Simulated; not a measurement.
# Rb2Br2, r2SCAN: a self-consistent calculation at fixed positions

Program: an electronic-structure code (development build), plane waves with its own PAW datasets. The cell is strained, with displaced atoms. It was generated, and needn't be a real material.

## Input

Lengths are in Å, energies in eV and positions fractional. Keys for the starting density, mixing and convergence are left out.

```yaml
crystal:
  lattice:
    - [-3.453746, 0.037814, 3.445529]
    - [3.470127, 0.041777, 3.461909]
    - [0.003963, 6.947045, 0.079591]
  atoms:
    - { symbol: Rb, position: [0.057035, 0.940867, 0.992043] }
    - { symbol: Rb, position: [0.486052, 0.632123, 0.469904] }
    - { symbol: Br, position: [0.952237, 0.115636, 0.479624] }
    - { symbol: Br, position: [0.468898, 0.524021, 0.914486] }
kpoints:
  mp_grid: { grid: [4, 4, 3], shift: [0.0, 0.5, 0.0] }
magnetization:
  spin_polarized: false
scf:
  occupations: { method: fermi_dirac }
  lower_state_search: "off"
hamiltonian:
  pseudopotentials: { kind: paw }
  xc: r2scan
basis:
  ecutwfc: 500
```

## Result

- Free energy: -12149.1481 eV per cell, -3037.2870 eV per atom (its zero depends on the PAW datasets)
- Energy extrapolated to zero smearing: -12149.1481 eV per cell
- Valence electrons: 32
- k-points at the start of the run: 24
- Spin: not polarised

Electrons near each atom are the smooth valence density's integral over a sphere (radii in Å: Rb 1.40, Br 1.40). The spheres may overlap, only waves up to 11 Å⁻¹ are summed, and the values aren't ionic charges.

| Atom | Electrons |
|---|---|
| Rb 1 | 7.48 |
| Rb 2 | 7.47 |
| Br 3 | 6.11 |
| Br 4 | 6.15 |

Long-wave Fourier components of the smooth valence density, as its integral over the cell times exp(-iG·r), in electrons:

| h k l | d, Å | Re | Im |
|---|---|---|---|
| 0 0 1 | 6.946 | -0.70 | 1.36 |
| 0 1 0 | 4.901 | 0.37 | 4.32 |
| 1 0 0 | 4.878 | -0.51 | -2.26 |
| 0 1 1 | 4.037 | 1.80 | -0.24 |
| 1 0 1 | 4.021 | 3.41 | -4.98 |
| 0 1 -1 | 3.973 | 1.93 | 3.11 |
| 1 0 -1 | 3.963 | 2.19 | -2.04 |
| 0 0 2 | 3.473 | 14.9 | 6.56 |
| 1 -1 0 | 3.462 | 12.1 | 5.09 |
| 1 1 0 | 3.453 | 15.6 | -4.60 |
| 1 1 1 | 3.121 | 0.29 | 5.16 |
| 1 -1 -1 | 3.100 | 0.96 | -8.87 |
| 1 -1 1 | 3.097 | 2.16 | -7.07 |
| 1 1 -1 | 3.064 | 1.86 | 3.48 |

This state isn't known to be the ground state.
